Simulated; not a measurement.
# Lu2O6B2, PBE with spin-orbit coupling: a self-consistent calculation at fixed positions

Program: an electronic-structure code (development build), plane waves with its own PAW datasets. The cell is strained, with displaced atoms. It was generated, and needn't be a real material.

## Input

Lengths are in Å, energies in eV and positions fractional. Keys for the starting density, mixing and convergence are left out.

```yaml
crystal:
  lattice:
    - [2.484054, 4.292826, -0.018093]
    - [-2.458135, 4.277861, 0.025115]
    - [-2.514279, 1.42542, 5.455697]
  atoms:
    - { symbol: Lu, position: [0.99527, 0.008563, 0.005681] }
    - { symbol: Lu, position: [0.481599, 0.995582, 0.495848] }
    - { symbol: O, position: [0.981091, 0.784916, 0.743882] }
    - { symbol: O, position: [0.258567, 0.217566, 0.746137] }
    - { symbol: O, position: [0.539629, 0.472892, 0.748989] }
    - { symbol: O, position: [0.022091, 0.223331, 0.244865] }
    - { symbol: O, position: [0.76693, 0.776316, 0.245806] }
    - { symbol: O, position: [0.459321, 0.513526, 0.242711] }
    - { symbol: B, position: [0.224343, 0.516757, 0.748817] }
    - { symbol: B, position: [0.750913, 0.487004, 0.262916] }
kpoints:
  mp_grid: { grid: [4, 5, 4], shift: [0.5, 0.5, 0.0] }
magnetization:
  noncollinear: true
  spin_orbit: true
scf:
  occupations: { method: gaussian, width: 0.033 }
hamiltonian:
  pseudopotentials: { kind: paw_fr }
  xc: pbe
basis:
  ecutwfc: 420
```

## Result

- Free energy: -33230.4774 eV per cell, -3323.0477 eV per atom (its zero depends on the PAW datasets)
- Energy extrapolated to zero smearing: -33230.4774 eV per cell
- Valence electrons: 92
- k-points at the start of the run: 40
- Spin: spinor wavefunctions, with every site's spin moment under 0.01 μB

Electrons near each atom are the smooth valence density's integral over a sphere (radii in Å: Lu 1.40, O 0.95, B 1.15). The spheres may overlap, only waves up to 11 Å⁻¹ are summed, and the values aren't ionic charges.

| Atom | Electrons |
|---|---|
| Lu 1 | 23.08 |
| Lu 2 | 22.90 |
| O 3 | 6.00 |
| O 4 | 5.87 |
| O 5 | 5.86 |
| O 6 | 5.94 |
| O 7 | 5.86 |
| O 8 | 5.90 |
| B 9 | 5.48 |
| B 10 | 5.10 |

Long-wave Fourier components of the smooth valence density, as the integral over the cell of the density times exp(-iG·r), in electrons:

| h k l | d, Å | Re | Im |
|---|---|---|---|
| 0 0 1 | 5.432 | 0.04 | -1.27 |
| 0 1 1 | 4.147 | 1.00 | -2.42 |
| 1 1 0 | 4.143 | 1.11 | -2.22 |
| 1 0 0 | 4.136 | 0.91 | -1.85 |
| 1 0 -1 | 3.820 | 28.8 | 3.62 |
| 1 1 1 | 3.796 | 28.5 | 2.03 |
| 0 1 0 | 3.757 | 28.9 | -0.90 |
| 0 1 2 | 2.971 | 41.9 | -0.28 |
| 1 1 -1 | 2.950 | 42.3 | 1.90 |
| 1 0 1 | 2.934 | 41.3 | 1.83 |
| 0 0 2 | 2.716 | 4.82 | -1.64 |
| 1 0 -2 | 2.614 | -0.43 | 0.91 |
| 1 1 2 | 2.596 | -0.14 | -5.46 |
| 0 1 -1 | 2.571 | -0.95 | -0.74 |

This state isn't known to be the ground state.
